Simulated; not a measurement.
# FeO2Ag, a composed functional: a self-consistent calculation at fixed positions

Program: an electronic-structure code (development build), plane waves with its own PAW datasets. The cell is a known structure type with other elements put in, at an estimated volume. It was generated, and needn't be a real material.

## Input

Lengths are in Å, energies in eV and positions fractional. Keys for the starting density, mixing and convergence are left out.

```yaml
crystal:
  lattice:
    - [3.011214, 0.0, 0.0]
    - [-1.505607, 2.607792, 0.0]
    - [0.0, -1.738524, 6.224183]
  atoms:
    - { symbol: Fe, position: [0.5, 0.0, 0.5], spin: 4.0 }
    - { symbol: O, position: [0.1119, 0.2238, 0.3357], spin: 0.0 }
    - { symbol: O, position: [0.8881, 0.7762, 0.6643], spin: 0.0 }
    - { symbol: Ag, position: [0.0, 0.0, 0.0], spin: 0.0 }
kpoints:
  mp_grid: { grid: [4, 4, 2], shift: [0, 0, 0] }
magnetization:
  spin_polarized: true
scf:
  occupations: { method: fermi_dirac, width: 0.0238 }
hamiltonian:
  pseudopotentials: { kind: paw }
  xc: { preset: r2scan0, exx: 0.18 }
basis:
  ecutwfc: 500
```

## Result

The hybrid ran on the mesh above. Its free energy and density were then corrected to a 7×7×3 mesh, by adding the change that an r2SCAN run showed between the two meshes.

- Free energy: -13224.2803 eV per cell, -3306.0701 eV per atom (its zero depends on the PAW datasets)
- Valence electrons: 47
- k-points at the start of the run: 14
- Spin: collinear
- Total spin moment of the cell: about 5.0 μB

Electrons near each atom are the smooth valence density's integral over a sphere (radii in Å: Fe 1.40, O 0.95, Ag 1.40). The spheres may overlap, only waves up to 11 Å⁻¹ are summed, and the values aren't ionic charges. The spin moments are the program's own, from other spheres that don't overlap.

| Atom | Electrons | Spin moment, μB |
|---|---|---|
| Fe 1 | 15.78 | 4.07 |
| O 2 | 5.78 | 0.30 |
| O 3 | 5.78 | 0.30 |
| Ag 4 | 18.14 | 0.02 |

Long-wave Fourier components of the smooth valence density, as its integral over the cell times exp(-iG·r), in electrons:

| h k l | d, Å | Re | Im |
|---|---|---|---|
| 0 0 1 | 6.224 | -3.14 | 0.00 |
| 0 0 2 | 3.112 | 20.0 | 0.00 |
| 0 1 -1 | 2.583 | 7.18 | 0.00 |
| 1 0 0 | 2.583 | 7.18 | 0.00 |
| 1 -1 0 | 2.583 | 7.18 | 0.00 |
| 0 1 0 | 2.512 | 22.2 | 0.00 |
| 1 0 -1 | 2.512 | 22.2 | 0.00 |
| 1 -1 1 | 2.512 | 22.2 | 0.00 |
| 0 1 -2 | 2.277 | 12.4 | 0.00 |
| 1 0 1 | 2.277 | 12.4 | 0.00 |
| 1 -1 -1 | 2.277 | 12.4 | 0.00 |
| 0 1 1 | 2.138 | -5.84 | 0.00 |
| 1 0 -2 | 2.138 | -5.84 | 0.00 |
| 1 -1 2 | 2.138 | -5.84 | 0.00 |

This state isn't known to be the ground state. A hybrid can settle in a wrong state on a partly filled d or f shell, so these values are doubtful.
